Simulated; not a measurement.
# S2Rb4, a composed functional: a self-consistent calculation at fixed positions

Program: an electronic-structure code (development build), plane waves with its own PAW datasets. The cell is a known structure type with other elements put in, at an estimated volume, with no exact symmetry. It was generated, and needn't be a real material.

## Input

Lengths are in Å, energies in eV and positions fractional. Keys for the starting density, mixing and convergence are left out.

```yaml
crystal:
  lattice:
    - [5.22266148, -0.07713003, -0.04363546]
    - [-0.07713003, 5.265465, -0.01403869]
    - [-0.0711047, -0.02287698, 8.46433756]
  atoms:
    - { symbol: S, position: [0.262311, 0.252657, 0.207401] }
    - { symbol: S, position: [0.745176, 0.752902, 0.796167] }
    - { symbol: Rb, position: [0.745905, 0.265777, 0.991603] }
    - { symbol: Rb, position: [0.245371, 0.754279, 0.000617] }
    - { symbol: Rb, position: [0.245159, 0.258555, 0.649724] }
    - { symbol: Rb, position: [0.763999, 0.735369, 0.353721] }
kpoints:
  mp_grid: { grid: [4, 4, 2], shift: [0.0, 0.5, 0.0] }
magnetization:
  spin_polarized: false
scf:
  occupations: { method: fermi_dirac, width: 0.0588 }
  lower_state_search: "off"
hamiltonian:
  pseudopotentials: { kind: paw }
  xc: { exchange: r2scan, correlation: pbe }
basis:
  ecutwfc: 500
```

## Result

- Free energy: -14928.9676 eV per cell, -2488.1613 eV per atom (its zero depends on the PAW datasets)
- Energy extrapolated to zero smearing: -14928.9676 eV per cell
- Valence electrons: 48
- k-points at the start of the run: 16
- Spin: not polarised

Electrons near each atom are the smooth valence density's integral over a sphere (radii in Å: S 1.32, Rb 1.40). The spheres may overlap, only waves up to 11 Å⁻¹ are summed, and the values aren't ionic charges.

| Atom | Electrons |
|---|---|
| S 1 | 5.26 |
| S 2 | 5.28 |
| Rb 3 | 7.53 |
| Rb 4 | 7.53 |
| Rb 5 | 7.45 |
| Rb 6 | 7.45 |

Long-wave Fourier components of the smooth valence density, as its integral over the cell times exp(-iG·r), in electrons:

| h k l | d, Å | Re | Im |
|---|---|---|---|
| 0 0 1 | 8.463 | 9.62 | 0.44 |
| 0 1 0 | 5.264 | -1.44 | 0.02 |
| 1 0 0 | 5.220 | 0.25 | 0.00 |
| 0 1 -1 | 4.481 | -1.10 | -0.26 |
| 1 0 -1 | 4.477 | -1.06 | 0.07 |
| 0 1 1 | 4.458 | 1.28 | 0.34 |
| 1 0 1 | 4.410 | 0.02 | -0.08 |
| 0 0 2 | 4.232 | 0.92 | 0.81 |
| 1 -1 0 | 3.763 | 7.45 | -1.50 |
| 1 1 0 | 3.653 | -7.22 | 0.03 |
| 1 -1 -1 | 3.448 | -12.4 | -0.46 |
| 1 -1 1 | 3.428 | -15.0 | -0.73 |
| 1 1 -1 | 3.373 | 13.3 | -0.50 |
| 1 1 1 | 3.335 | 13.7 | -0.15 |

This state isn't known to be the ground state.
